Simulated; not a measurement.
# GdI2, a composed functional: a self-consistent calculation at fixed positions

Program: an electronic-structure code (development build), plane waves with its own PAW datasets. The system is an isolated atom, molecule or cluster in a periodic box.

## Input

Lengths are in Å, energies in eV and positions fractional. Keys for the starting density, mixing and convergence are left out.

```yaml
crystal:
  lattice:
    - [12.169105, 0.0, 0.0]
    - [0.0, 12.749793, 0.0]
    - [0.0, 0.0, 11.699891]
  atoms:
    - { symbol: Gd, position: [0.440087142, 0.635823656, 0.42720134], spin: 7 }
    - { symbol: I, position: [0.381554186, 0.364176344, 0.396856111] }
    - { symbol: I, position: [0.618445814, 0.488533104, 0.603143889] }
kpoints:
  mp_grid: { grid: [1, 1, 1], shift: [0.0, 0.0, 0.0] }
magnetization:
  spin_polarized: true
scf:
  occupations: { method: fermi_dirac }
hamiltonian:
  pseudopotentials: { kind: paw }
  xc: { exchange: slater, correlation: none }
basis:
  ecutwfc: 420
```

## Result

- Free energy: -23386.9758 eV per cell, -7795.6586 eV per atom (its zero depends on the PAW datasets)
- Energy extrapolated to zero smearing: -23386.8633 eV per cell
- Valence electrons: 52
- k-points at the start of the run: 1
- Spin: collinear
- Total spin moment of the cell: about 7.5 μB

Electrons near each atom are the smooth valence density's integral over a sphere (radii in Å: Gd 1.40, I 1.40). The spheres may overlap, only waves up to 11 Å⁻¹ are summed, and the values aren't ionic charges. The spin moments are the program's own, from other spheres that don't overlap.

| Atom | Electrons | Spin moment, μB |
|---|---|---|
| Gd 1 | 15.45 | 7.07 |
| I 2 | 14.94 | -0.11 |
| I 3 | 14.94 | -0.11 |

Long-wave Fourier components of the smooth valence density, as its integral over the cell times exp(-iG·r), in electrons:

| h k l | d, Å | Re | Im |
|---|---|---|---|
| 0 1 0 | 12.750 | -38.7 | -1.19 |
| 1 0 0 | 12.169 | -39.9 | -6.11 |
| 0 0 1 | 11.700 | -41.3 | -7.31 |
| 1 1 0 | 8.803 | 26.4 | -1.28 |
| 1 -1 0 | 8.803 | 32.4 | 1.74 |
| 0 1 1 | 8.620 | 29.3 | 1.10 |
| 0 1 -1 | 8.620 | 32.0 | -1.72 |
| 1 0 1 | 8.434 | 16.4 | 11.8 |
| 1 0 -1 | 8.434 | 47.5 | -1.29 |
| 1 1 1 | 7.034 | -9.62 | 3.15 |
| 1 1 -1 | 7.034 | -33.6 | 0.28 |
| 1 -1 1 | 7.034 | -13.2 | -7.92 |
| 1 -1 -1 | 7.034 | -37.4 | 2.36 |
| 0 2 0 | 6.375 | 11.0 | 2.07 |

This state isn't known to be the ground state.
